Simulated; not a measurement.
# Ce2C4Co2, r2SCAN +U: a self-consistent calculation at fixed positions

Program: an electronic-structure code (development build), plane waves with its own PAW datasets. The cell matches entry 1539820 of the Crystallography Open Database, at 0.989 times its volume per atom.

## Input

Lengths are in Å, energies in eV and positions fractional. Keys for the starting density, mixing and convergence are left out.

```yaml
crystal:
  lattice:
    - [3.71323436, 2.6825441, 0.0]
    - [3.71323436, -2.6825441, 0.0]
    - [1.1004622, 0.0, -5.2538655]
  atoms:
    - { symbol: Ce, position: [0.073, 0.927, 0.0], spin: 1.0 }
    - { symbol: Ce, position: [0.927, 0.073, 0.5], spin: 1.0 }
    - { symbol: C, position: [0.593, 0.963, 0.172] }
    - { symbol: C, position: [0.963, 0.593, 0.672] }
    - { symbol: Co, position: [0.7654, 0.6224, 0.9425], spin: 3.0 }
    - { symbol: Co, position: [0.6224, 0.7654, 0.4425], spin: 3.0 }
    - { symbol: C, position: [0.853, 0.997, 0.019] }
    - { symbol: C, position: [0.997, 0.853, 0.519] }
kpoints:
  mp_grid: { grid: [4, 4, 4], shift: [0.5, 0.5, 0.0] }
magnetization:
  spin_polarized: true
scf:
  occupations: { method: fermi_dirac, width: 0.0207 }
hamiltonian:
  pseudopotentials: { kind: paw }
  xc: r2scan
  hubbard:
    projectors: all-electron-ortho-atomic
    sites:
      - { species: Ce, l: f, u_eff: 3.47 }
      - { species: Co, l: d, u_eff: 2.43 }
basis:
  ecutwfc: 500
```

## Result

- Free energy: -24259.5470 eV per cell, -3032.4434 eV per atom (its zero depends on the PAW datasets)
- Energy extrapolated to zero smearing: -24259.5470 eV per cell
- Valence electrons: 74
- k-points at the start of the run: 32 (the crystal's symmetry wasn't imposed)
- Spin: collinear
- Total spin moment of the cell: about 0.0 μB

Electrons near each atom are the smooth valence density's integral over a sphere (radii in Å: Ce 1.40, C 1.06, Co 1.39). The spheres may overlap, only waves up to 11 Å⁻¹ are summed, and the values aren't ionic charges. The spin moments are the program's own, from other spheres that don't overlap.

| Atom | Electrons | Spin moment, μB |
|---|---|---|
| Ce 1 | 13.01 | 0.26 |
| Ce 2 | 13.01 | -0.26 |
| C 3 | 4.74 | 0.02 |
| C 4 | 4.74 | -0.02 |
| Co 5 | 17.94 | -1.10 |
| Co 6 | 17.94 | 1.10 |
| C 7 | 7.86 | 0.06 |
| C 8 | 7.86 | -0.06 |

Long-wave Fourier components of the smooth valence density, as its integral over the cell times exp(-iG·r), in electrons:

| h k l | d, Å | Re | Im |
|---|---|---|---|
| 0 1 0 | 4.317 | 10.3 | 29.7 |
| 1 0 0 | 4.317 | 10.3 | 29.7 |
| 1 1 0 | 3.634 | -10.2 | -10.9 |
| 0 1 1 | 3.554 | -6.56 | -9.66 |
| 1 0 1 | 3.554 | 6.56 | 9.66 |
| 0 1 -1 | 3.152 | -7.19 | 6.53 |
| 1 0 -1 | 3.152 | 7.19 | -6.53 |
| 1 -1 0 | 2.683 | 20.1 | 0.00 |
| 0 0 2 | 2.627 | 27.5 | 11.3 |
| 1 -1 1 | 2.389 | 8.71 | -16.6 |
| 1 -1 -1 | 2.389 | -8.71 | -16.6 |
| 0 1 2 | 2.376 | -7.08 | 9.30 |
| 1 0 2 | 2.376 | -7.08 | 9.30 |
| 1 1 2 | 2.372 | 9.10 | -16.9 |

This state isn't known to be the ground state. An open f shell has many self-consistent states, and a run often ends in a higher one.
